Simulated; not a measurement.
# ZnAlO3, r2SCAN: a self-consistent calculation at fixed positions

Program: an electronic-structure code (development build), plane waves with its own PAW datasets. The cell is a slab in vacuum. It was generated, and needn't be a real material.

## Input

Lengths are in Å, energies in eV and positions fractional. Keys for the starting density, mixing and convergence are left out.

```yaml
crystal:
  lattice:
    - [3.607906, 0.0, 0.0]
    - [0.142717, -3.785154, 0.0]
    - [0.0, 0.0, 14.585844]
  atoms:
    - { symbol: Zn, position: [0.992833, 0.03521, 0.066065] }
    - { symbol: Al, position: [0.470169, 0.541288, 0.180364] }
    - { symbol: O, position: [0.495412, 0.042291, 0.186066] }
    - { symbol: O, position: [0.955821, 0.466241, 0.183583] }
    - { symbol: O, position: [0.511206, 0.530777, 0.058757] }
kpoints:
  mp_grid: { grid: [5, 5, 1], shift: [0.0, 0.5, 0.0] }
magnetization:
  spin_polarized: false
scf:
  occupations: { method: cold, width: 0.2684 }
  lower_state_search: "off"
hamiltonian:
  pseudopotentials: { kind: paw }
  xc: r2scan
basis:
  ecutwfc: 500
```

## Result

- Free energy: -5569.7848 eV per cell, -1113.9570 eV per atom (its zero depends on the PAW datasets)
- Energy extrapolated to zero smearing: -5569.8008 eV per cell
- Valence electrons: 33
- k-points at the start of the run: 13
- Spin: not polarised

Electrons near each atom are the smooth valence density's integral over a sphere (radii in Å: Zn 1.40, Al 1.40, O 0.95). The spheres may overlap, only waves up to 11 Å⁻¹ are summed, and the values aren't ionic charges.

| Atom | Electrons |
|---|---|
| Zn 1 | 10.55 |
| Al 2 | 4.06 |
| O 3 | 5.64 |
| O 4 | 5.69 |
| O 5 | 5.58 |

Long-wave Fourier components of the smooth valence density, as its integral over the cell times exp(-iG·r), in electrons:

| h k l | d, Å | Re | Im |
|---|---|---|---|
| 0 0 1 | 14.586 | 22.2 | -20.3 |
| 0 0 2 | 7.293 | 2.43 | -22.2 |
| 0 0 3 | 4.862 | -6.05 | -10.5 |
| 0 1 0 | 3.785 | 3.06 | -3.22 |
| 0 1 1 | 3.664 | 0.49 | -2.91 |
| 0 1 -1 | 3.664 | 5.44 | -0.57 |
| 0 0 4 | 3.647 | -1.23 | -3.30 |
| 1 0 0 | 3.605 | 3.06 | 1.86 |
| 1 0 1 | 3.500 | 4.44 | 0.04 |
| 1 0 -1 | 3.500 | 1.85 | 2.20 |
| 0 1 2 | 3.360 | 0.10 | -1.60 |
| 0 1 -2 | 3.360 | 4.75 | 3.39 |
| 1 0 2 | 3.232 | 4.02 | -2.93 |
| 1 0 -2 | 3.232 | 1.46 | 2.48 |

This state isn't known to be the ground state.
